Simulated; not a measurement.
# F6CoSn, r2SCAN +U: a self-consistent calculation at fixed positions

Program: an electronic-structure code (development build), plane waves with its own PAW datasets. The cell is strained, with displaced atoms. It was generated, and needn't be a real material.

## Input

Lengths are in Å, energies in eV and positions fractional. Keys for the starting density, mixing and convergence are left out.

```yaml
crystal:
  lattice:
    - [5.07468, 0.021596, -0.003644]
    - [-2.518637, 4.382933, 0.002153]
    - [-0.015716, -2.92881, 4.556532]
  atoms:
    - { symbol: F, position: [0.411815, 0.191155, 0.198099] }
    - { symbol: F, position: [0.977563, 0.377623, 0.266708] }
    - { symbol: F, position: [0.809774, 0.739835, 0.222503] }
    - { symbol: F, position: [0.503154, 0.695236, 0.733481] }
    - { symbol: F, position: [0.933679, 0.569155, 0.759704] }
    - { symbol: F, position: [0.208669, 0.213226, 0.753418] }
    - { symbol: Co, position: [0.471843, 0.966541, 0.482714] }
    - { symbol: Sn, position: [0.998483, 0.015156, 0.020953] }
kpoints:
  mp_grid: { grid: [4, 5, 4], shift: [0.0, 0.0, 0.0] }
magnetization:
  spin_polarized: true
scf:
  occupations: { method: fermi_dirac }
hamiltonian:
  pseudopotentials: { kind: paw }
  xc: r2scan
  hubbard:
    projectors: all-electron-ortho-atomic
    sites: [{ species: Co, l: d, u_eff: 5.0 }]
basis:
  ecutwfc: 500
```

## Result

- Free energy: -16026.7308 eV per cell, -2003.3413 eV per atom (its zero depends on the PAW datasets)
- Energy extrapolated to zero smearing: -16026.7308 eV per cell
- Valence electrons: 73
- k-points at the start of the run: 42
- Spin: collinear
- Total spin moment of the cell: about 3.0 μB

Electrons near each atom are the smooth valence density's integral over a sphere (radii in Å: F 0.96, Co 1.39, Sn 1.40). The spheres may overlap, only waves up to 11 Å⁻¹ are summed, and the values aren't ionic charges. The spin moments are the program's own, from other spheres that don't overlap.

| Atom | Electrons | Spin moment, μB |
|---|---|---|
| F 1 | 6.80 | 0.01 |
| F 2 | 6.85 | 0.01 |
| F 3 | 6.72 | 0.00 |
| F 4 | 6.68 | 0.01 |
| F 5 | 6.80 | 0.01 |
| F 6 | 6.70 | 0.01 |
| Co 7 | 15.26 | 2.81 |
| Sn 8 | 13.39 | 0.00 |

Eigenvalues of the Hubbard occupation matrices (spin up; spin down):

- Co 7 3d: 1.00 1.00 1.00 1.00 1.00; 0.01 0.03 0.04 1.00 1.00

Long-wave Fourier components of the smooth valence density, as the integral over the cell of the density times exp(-iG·r), in electrons:

| h k l | d, Å | Re | Im |
|---|---|---|---|
| 0 0 1 | 4.557 | -1.55 | -2.36 |
| 1 0 0 | 4.196 | 0.47 | -2.31 |
| 0 1 -1 | 4.183 | 3.23 | 1.66 |
| 1 -1 0 | 4.171 | 2.20 | -2.37 |
| 1 0 -1 | 3.708 | 14.9 | 4.31 |
| 0 1 0 | 3.696 | 13.6 | 0.54 |
| 1 -1 1 | 3.685 | 18.0 | -0.28 |
| 1 0 1 | 2.700 | 23.4 | 0.36 |
| 0 1 -2 | 2.697 | 26.0 | 3.73 |
| 1 -1 -1 | 2.696 | 24.9 | -5.20 |
| 1 1 -1 | 2.546 | 8.07 | 1.83 |
| 2 -1 0 | 2.537 | 12.0 | -2.21 |
| 1 -2 1 | 2.527 | 2.40 | 2.22 |
| 1 0 -2 | 2.325 | -8.33 | -2.32 |

This state isn't known to be the ground state.
